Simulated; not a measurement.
# Ge2P2Pt6H2, r2SCAN: a self-consistent calculation at fixed positions

Program: an electronic-structure code (development build), plane waves with its own PAW datasets. The cell is a known structure type with other elements put in, then strained and with its atoms displaced. It was generated, and needn't be a real material.

## Input

Lengths are in Å, energies in eV and positions fractional. Keys for the starting density, mixing and convergence are left out.

```yaml
crystal:
  lattice:
    - [4.80396, 0.054023, 4.292135]
    - [3.554997, -6.442116, 0.015689]
    - [2.445805, 0.026077, -4.257173]
  atoms:
    - { symbol: Ge, position: [0.751732, 0.274992, 0.847893] }
    - { symbol: Ge, position: [0.025613, 0.727914, 0.5931] }
    - { symbol: P, position: [0.357837, 0.276414, 0.237107] }
    - { symbol: P, position: [0.629995, 0.726851, 0.026908] }
    - { symbol: Pt, position: [0.593222, 0.158074, 0.179126] }
    - { symbol: Pt, position: [0.755044, 0.856634, 0.836447] }
    - { symbol: Pt, position: [0.135555, 0.44828, 0.98098] }
    - { symbol: Pt, position: [0.571634, 0.562179, 0.90557] }
    - { symbol: Pt, position: [0.421457, 0.38639, 0.492343] }
    - { symbol: Pt, position: [0.791651, 0.611443, 0.374308] }
    - { symbol: H, position: [0.264573, 0.138486, 0.378646] }
    - { symbol: H, position: [0.414361, 0.857053, 0.018529] }
kpoints:
  mp_grid: { grid: [3, 3, 4], shift: [0.5, 0.5, 0.5] }
magnetization:
  spin_polarized: false
scf:
  occupations: { method: gaussian, width: 0.2818 }
  lower_state_search: "off"
hamiltonian:
  pseudopotentials: { kind: paw }
  xc: r2scan
basis:
  ecutwfc: 500
```

## Result

- Free energy: -85326.5575 eV per cell, -7110.5465 eV per atom (its zero depends on the PAW datasets)
- Energy extrapolated to zero smearing: -85326.4872 eV per cell
- Valence electrons: 148
- k-points at the start of the run: 18
- Spin: not polarised

Electrons near each atom are the smooth valence density's integral over a sphere (radii in Å: Ge 1.40, P 1.39, Pt 1.40, H 0.66). The spheres may overlap, only waves up to 11 Å⁻¹ are summed, and the values aren't ionic charges.

| Atom | Electrons |
|---|---|
| Ge 1 | 13.97 |
| Ge 2 | 13.66 |
| P 3 | 15.59 |
| P 4 | 14.88 |
| Pt 5 | 18.16 |
| Pt 6 | 17.86 |
| Pt 7 | 18.26 |
| Pt 8 | 18.32 |
| Pt 9 | 18.08 |
| Pt 10 | 18.14 |
| H 11 | 0.71 |
| H 12 | 0.79 |

Long-wave Fourier components of the smooth valence density, as its integral over the cell times exp(-iG·r), in electrons:

| h k l | d, Å | Re | Im |
|---|---|---|---|
| 0 1 0 | 6.481 | -39.4 | 0.02 |
| 1 0 0 | 5.711 | -19.3 | 35.5 |
| 1 1 0 | 5.626 | -15.1 | 35.9 |
| 0 0 1 | 4.525 | 15.9 | 9.47 |
| 0 1 1 | 4.484 | -14.8 | -10.9 |
| 1 0 -1 | 4.269 | 0.28 | 0.86 |
| 1 -1 0 | 3.596 | 14.5 | -12.6 |
| 1 -1 -1 | 3.566 | 2.25 | 24.8 |
| 1 1 -1 | 3.564 | -2.67 | -23.7 |
| 1 2 0 | 3.532 | 13.3 | -10.9 |
| 1 1 1 | 3.489 | -0.34 | 2.50 |
| 0 2 0 | 3.240 | -10.2 | 0.04 |
| 0 1 -1 | 3.235 | 14.6 | -6.43 |
| 0 2 1 | 3.190 | -13.8 | -1.92 |

This state isn't known to be the ground state.
